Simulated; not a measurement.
# Y2BaNiO5, PBE with spin-orbit coupling: a self-consistent calculation at fixed positions

Program: an electronic-structure code (development build), plane waves with its own PAW datasets. The cell is strained, with displaced atoms. It was generated, and needn't be a real material.

## Input

Lengths are in Å, energies in eV and positions fractional. Keys for the starting density, mixing and convergence are left out.

```yaml
crystal:
  lattice:
    - [0.027667, 5.592151, -0.074344]
    - [3.665778, 0.018054, 0.023486]
    - [1.811309, 2.878253, -5.86245]
  atoms:
    - { symbol: "Y", position: [0.713706, 0.224533, 0.60317] }
    - { symbol: "Y", position: [0.300386, 0.802122, 0.39254] }
    - { symbol: Ba, position: [0.982709, 0.986069, 0.990741] }
    - { symbol: Ni, position: [0.513038, 0.513512, 0.999282] }
    - { symbol: O, position: [0.109563, 0.329442, 0.299327] }
    - { symbol: O, position: [0.586284, 0.364816, 0.30427] }
    - { symbol: O, position: [0.888246, 0.659183, 0.689668] }
    - { symbol: O, position: [0.411465, 0.647616, 0.678529] }
    - { symbol: O, position: [0.487641, 0.98661, 0.99577] }
kpoints:
  mp_grid: { grid: [4, 5, 3], shift: [0.0, 0.5, 0.5] }
magnetization:
  noncollinear: true
  spin_orbit: true
scf:
  occupations: { method: fermi_dirac }
hamiltonian:
  pseudopotentials: { kind: paw_fr }
  xc: pbe
basis:
  ecutwfc: 420
```

## Result

- Free energy: -22341.1377 eV per cell, -2482.3486 eV per atom (its zero depends on the PAW datasets)
- Energy extrapolated to zero smearing: -22341.0601 eV per cell
- Valence electrons: 80
- k-points at the start of the run: 31
- Spin: spinor wavefunctions, with every site's spin moment under 0.01 μB

Electrons near each atom are the smooth valence density's integral over a sphere (radii in Å: Y 1.40, Ba 1.40, Ni 1.38, O 0.95). The spheres may overlap, only waves up to 11 Å⁻¹ are summed, and the values aren't ionic charges.

| Atom | Electrons |
|---|---|
| Y 1 | 9.15 |
| Y 2 | 9.16 |
| Ba 3 | 7.41 |
| Ni 4 | 18.29 |
| O 5 | 5.68 |
| O 6 | 5.67 |
| O 7 | 5.72 |
| O 8 | 5.66 |
| O 9 | 5.84 |

Long-wave Fourier components of the smooth valence density, as its integral over the cell times exp(-iG·r), in electrons:

| h k l | d, Å | Re | Im |
|---|---|---|---|
| 0 0 1 | 5.835 | 7.45 | 0.08 |
| 1 0 1 | 5.094 | -21.7 | 2.08 |
| 1 0 0 | 4.992 | -20.3 | 1.74 |
| 0 1 0 | 3.510 | -13.4 | 1.84 |
| 0 1 1 | 3.484 | -11.2 | 1.45 |
| 1 0 2 | 3.233 | -4.37 | 1.27 |
| 1 0 -1 | 3.155 | -3.89 | 0.66 |
| 1 1 1 | 3.080 | 1.14 | -0.94 |
| 1 -1 0 | 3.051 | 4.41 | -0.27 |
| 0 0 2 | 2.918 | 10.4 | -0.34 |
| 2 0 1 | 2.795 | 12.4 | -2.24 |
| 1 -1 1 | 2.732 | 18.5 | -0.17 |
| 1 1 2 | 2.728 | 18.2 | -2.42 |
| 1 1 0 | 2.720 | 19.5 | -3.95 |

A later search on this cell and these settings reached a state 18 meV per atom lower, so the state above isn't the ground state.
